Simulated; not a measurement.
# Tl4Hg4DyPd3B, a composed functional: a self-consistent calculation at fixed positions

Program: an electronic-structure code (development build), plane waves with its own PAW datasets. The cell is a stack of two films. It was generated, and needn't be a real material.

## Input

Lengths are in Å, energies in eV and positions fractional. Keys for the starting density, mixing and convergence are left out.

```yaml
crystal:
  lattice:
    - [3.946008, -0.037934, 0.024982]
    - [0.037934, -3.923456, 0.011477]
    - [0.11835, -0.054371, 18.784736]
  atoms:
    - { symbol: Tl, position: [0.53961, 0.739781, 0.131547] }
    - { symbol: Tl, position: [0.559369, 0.741204, 0.311328] }
    - { symbol: Tl, position: [0.553241, 0.707074, 0.48933] }
    - { symbol: Tl, position: [0.565105, 0.703574, 0.668789] }
    - { symbol: Hg, position: [0.034387, 0.241056, 0.042327] }
    - { symbol: Hg, position: [0.042272, 0.224479, 0.227531] }
    - { symbol: Hg, position: [0.053193, 0.277043, 0.403169] }
    - { symbol: Hg, position: [0.046743, 0.248108, 0.586234] }
    - { symbol: Dy, position: [0.029856, 0.007997, 0.792667] }
    - { symbol: Pd, position: [0.52913, 0.502753, 0.79531] }
    - { symbol: Pd, position: [0.52562, 0.012814, 0.915143] }
    - { symbol: Pd, position: [0.046428, 0.529282, 0.916398] }
    - { symbol: B, position: [0.538512, 0.512329, 0.922161] }
kpoints:
  mp_grid: { grid: [5, 5, 1], shift: [0.0, 0.0, 0.0] }
magnetization:
  spin_polarized: false
scf:
  occupations: { method: fermi_dirac, width: 0.018 }
  lower_state_search: "off"
hamiltonian:
  pseudopotentials: { kind: paw }
  xc: { exchange: pbe, correlation: lda }
basis:
  ecutwfc: 420
```

## Result

- Free energy: -133703.4391 eV per cell, -10284.8799 eV per atom (its zero depends on the PAW datasets)
- Energy extrapolated to zero smearing: -133703.4194 eV per cell
- Valence electrons: 209
- k-points at the start of the run: 13
- Spin: not polarised

Electrons near each atom are the smooth valence density's integral over a sphere (radii in Å: Tl 1.40, Hg 1.40, Dy 1.40, Pd 1.40, B 1.15). The spheres may overlap, only waves up to 11 Å⁻¹ are summed, and the values aren't ionic charges.

| Atom | Electrons |
|---|---|
| Tl 1 | 11.27 |
| Tl 2 | 11.30 |
| Tl 3 | 11.29 |
| Tl 4 | 11.43 |
| Hg 5 | 18.60 |
| Hg 6 | 18.60 |
| Hg 7 | 18.62 |
| Hg 8 | 18.61 |
| Dy 9 | 18.08 |
| Pd 10 | 17.60 |
| Pd 11 | 17.75 |
| Pd 12 | 17.81 |
| B 13 | 3.50 |

Long-wave Fourier components of the smooth valence density, as its integral over the cell times exp(-iG·r), in electrons:

| h k l | d, Å | Re | Im |
|---|---|---|---|
| 0 0 1 | 18.783 | 17.1 | 18.7 |
| 0 0 2 | 9.392 | -2.68 | 24.9 |
| 0 0 3 | 6.261 | -13.0 | 11.1 |
| 0 0 4 | 4.696 | -6.62 | -5.50 |
| 1 0 0 | 3.945 | 23.5 | -6.29 |
| 0 1 0 | 3.923 | -5.68 | -24.2 |
| 1 0 1 | 3.871 | -2.82 | -13.0 |
| 1 0 -1 | 3.851 | 2.60 | 10.3 |
| 0 1 1 | 3.844 | -6.89 | -2.02 |
| 0 1 -1 | 3.836 | 16.6 | 1.70 |
| 0 0 5 | 3.757 | 18.0 | -1.11 |
| 1 0 2 | 3.654 | 12.1 | -8.45 |
| 0 1 2 | 3.627 | -8.49 | -14.6 |
| 1 0 -2 | 3.621 | 8.67 | -0.31 |

This state isn't known to be the ground state.
